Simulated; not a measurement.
# Yb4Ge8Ni4, PBE: a self-consistent calculation at fixed positions

Program: an electronic-structure code (development build), plane waves with its own PAW datasets. The cell is a slab in vacuum. It was generated, and needn't be a real material.

## Input

Lengths are in Å, energies in eV and positions fractional. Keys for the starting density, mixing and convergence are left out.

```yaml
crystal:
  lattice:
    - [4.131834, 0.0, 0.0]
    - [2.060027, 9.012801, 0.0]
    - [0.0, 0.0, 17.288608]
  atoms:
    - { symbol: Yb, position: [0.136132, 0.754994, 0.352742] }
    - { symbol: Yb, position: [0.649028, 0.700578, 0.081326] }
    - { symbol: Yb, position: [0.458055, 0.113651, 0.106658] }
    - { symbol: Yb, position: [0.319132, 0.32503, 0.31999] }
    - { symbol: Ge, position: [0.274666, 0.457068, 0.065941] }
    - { symbol: Ge, position: [0.20358, 0.592317, 0.204585] }
    - { symbol: Ge, position: [0.510662, 0.985694, 0.370576] }
    - { symbol: Ge, position: [0.608628, 0.841446, 0.233518] }
    - { symbol: Ge, position: [0.940778, 0.088503, 0.254097] }
    - { symbol: Ge, position: [0.819027, 0.360426, 0.191619] }
    - { symbol: Ge, position: [0.703278, 0.578402, 0.401717] }
    - { symbol: Ge, position: [0.088965, 0.881269, 0.034829] }
    - { symbol: Ni, position: [0.943573, 0.109308, 0.386336] }
    - { symbol: Ni, position: [0.027027, 0.885262, 0.163483] }
    - { symbol: Ni, position: [0.825016, 0.343139, 0.044546] }
    - { symbol: Ni, position: [0.68565, 0.568298, 0.263152] }
kpoints:
  mp_grid: { grid: [5, 2, 1], shift: [0.5, 0.0, 0.0] }
magnetization:
  spin_polarized: false
scf:
  occupations: { method: fermi_dirac }
  lower_state_search: "off"
hamiltonian:
  pseudopotentials: { kind: paw }
  xc: pbe
basis:
  ecutwfc: 420
```

## Result

- Free energy: -112900.6093 eV per cell, -7056.2881 eV per atom (its zero depends on the PAW datasets)
- Energy extrapolated to zero smearing: -112900.2815 eV per cell
- Valence electrons: 280
- k-points at the start of the run: 6
- Spin: not polarised

Electrons near each atom are the smooth valence density's integral over a sphere (radii in Å: Yb 1.40, Ge 1.40, Ni 1.38). The spheres may overlap, only waves up to 11 Å⁻¹ are summed, and the values aren't ionic charges.

| Atom | Electrons |
|---|---|
| Yb 1 | 22.15 |
| Yb 2 | 22.14 |
| Yb 3 | 21.96 |
| Yb 4 | 22.01 |
| Ge 5 | 13.00 |
| Ge 6 | 13.14 |
| Ge 7 | 13.00 |
| Ge 8 | 13.15 |
| Ge 9 | 13.02 |
| Ge 10 | 13.03 |
| Ge 11 | 12.85 |
| Ge 12 | 12.99 |
| Ni 13 | 17.61 |
| Ni 14 | 18.02 |
| Ni 15 | 17.54 |
| Ni 16 | 18.13 |

Long-wave Fourier components of the smooth valence density, as the integral over the cell of the density times exp(-iG·r), in electrons:

| h k l | d, Å | Re | Im |
|---|---|---|---|
| 0 0 1 | 17.289 | 41.5 | -196 |
| 0 1 0 | 9.013 | -0.93 | 16.7 |
| 0 0 2 | 8.644 | -34.3 | -14.4 |
| 0 1 1 | 7.992 | 6.16 | 1.53 |
| 0 1 -1 | 7.992 | -20.7 | 0.97 |
| 0 1 2 | 6.239 | 6.50 | -2.17 |
| 0 1 -2 | 6.239 | -0.93 | -10.8 |
| 0 0 3 | 5.763 | 43.1 | -55.1 |
| 0 1 3 | 4.855 | -8.00 | -22.7 |
| 0 1 -3 | 4.855 | -6.82 | 6.62 |
| 0 2 0 | 4.506 | -3.55 | -0.08 |
| 0 2 1 | 4.361 | -11.7 | 28.4 |
| 0 2 -1 | 4.361 | -0.68 | 26.6 |
| 0 0 4 | 4.322 | -35.2 | -46.8 |

This state isn't known to be the ground state. Spin polarisation was switched off, and a magnetic state may lie much lower.
